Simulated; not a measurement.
# Cs2Tm2Zn2Te6, a composed functional: a self-consistent calculation at fixed positions

Program: an electronic-structure code (development build), plane waves with its own PAW datasets. The cell is strained, with displaced atoms. It was generated, and needn't be a real material.

## Input

Lengths are in Å, energies in eV and positions fractional. Keys for the starting density, mixing and convergence are left out.

```yaml
crystal:
  lattice:
    - [4.283058, 0.132373, -0.034819]
    - [1.887081, -8.50987, -0.160529]
    - [0.092238, -0.197238, -11.167949]
  atoms:
    - { symbol: Cs, position: [0.793437, 0.518804, 0.772053] }
    - { symbol: Cs, position: [0.199642, 0.468728, 0.239686] }
    - { symbol: Tm, position: [0.031206, 0.073071, 0.005969] }
    - { symbol: Tm, position: [0.997074, 0.012762, 0.523939] }
    - { symbol: Zn, position: [0.451844, 0.047907, 0.740323] }
    - { symbol: Zn, position: [0.530753, 0.91373, 0.199321] }
    - { symbol: Te, position: [0.405073, 0.266538, 0.943622] }
    - { symbol: Te, position: [0.614107, 0.796626, 0.450645] }
    - { symbol: Te, position: [0.624097, 0.772655, 0.034115] }
    - { symbol: Te, position: [0.362851, 0.270625, 0.575268] }
    - { symbol: Te, position: [0.994992, 0.896912, 0.734984] }
    - { symbol: Te, position: [0.940877, 0.112405, 0.231265] }
kpoints:
  mp_grid: { grid: [4, 2, 2], shift: [0.5, 0.0, 0.5] }
magnetization:
  spin_polarized: false
scf:
  occupations: { method: gaussian, width: 0.078 }
  lower_state_search: "off"
hamiltonian:
  pseudopotentials: { kind: paw }
  xc: { exchange: { rpw86: 0.29, b88: 0.71 }, correlation: pbesol }
basis:
  ecutwfc: 420
```

## Result

- Free energy: -86170.6098 eV per cell, -7180.8841 eV per atom (its zero depends on the PAW datasets)
- Energy extrapolated to zero smearing: -86170.5403 eV per cell
- Valence electrons: 184
- k-points at the start of the run: 8
- Spin: not polarised

Electrons near each atom are the smooth valence density's integral over a sphere (radii in Å: Cs 1.40, Tm 1.40, Zn 1.40, Te 1.40). The spheres may overlap, only waves up to 11 Å⁻¹ are summed, and the values aren't ionic charges.

| Atom | Electrons |
|---|---|
| Cs 1 | 6.70 |
| Cs 2 | 6.68 |
| Tm 3 | 21.12 |
| Tm 4 | 21.05 |
| Zn 5 | 11.40 |
| Zn 6 | 11.46 |
| Te 7 | 14.33 |
| Te 8 | 14.17 |
| Te 9 | 14.27 |
| Te 10 | 14.20 |
| Te 11 | 14.43 |
| Te 12 | 14.32 |

Long-wave Fourier components of the smooth valence density, as its integral over the cell times exp(-iG·r), in electrons:

| h k l | d, Å | Re | Im |
|---|---|---|---|
| 0 0 1 | 11.162 | 6.27 | 7.39 |
| 0 1 0 | 8.560 | 72.5 | -10.7 |
| 0 1 1 | 6.911 | 4.79 | -6.10 |
| 0 1 -1 | 6.680 | -9.65 | -8.74 |
| 0 0 2 | 5.581 | 23.2 | -19.8 |
| 0 1 2 | 4.752 | 9.83 | -22.3 |
| 0 1 -2 | 4.602 | 15.5 | 10.5 |
| 0 2 0 | 4.280 | 11.6 | 1.48 |
| 1 0 0 | 4.210 | 8.38 | 0.92 |
| 1 1 0 | 4.091 | -2.83 | -6.53 |
| 0 2 1 | 4.044 | -13.4 | -10.6 |
| 1 0 1 | 3.951 | 5.66 | 0.21 |
| 0 2 -1 | 3.950 | -1.42 | -18.0 |
| 1 0 -1 | 3.927 | -13.8 | -0.02 |

This state isn't known to be the ground state.
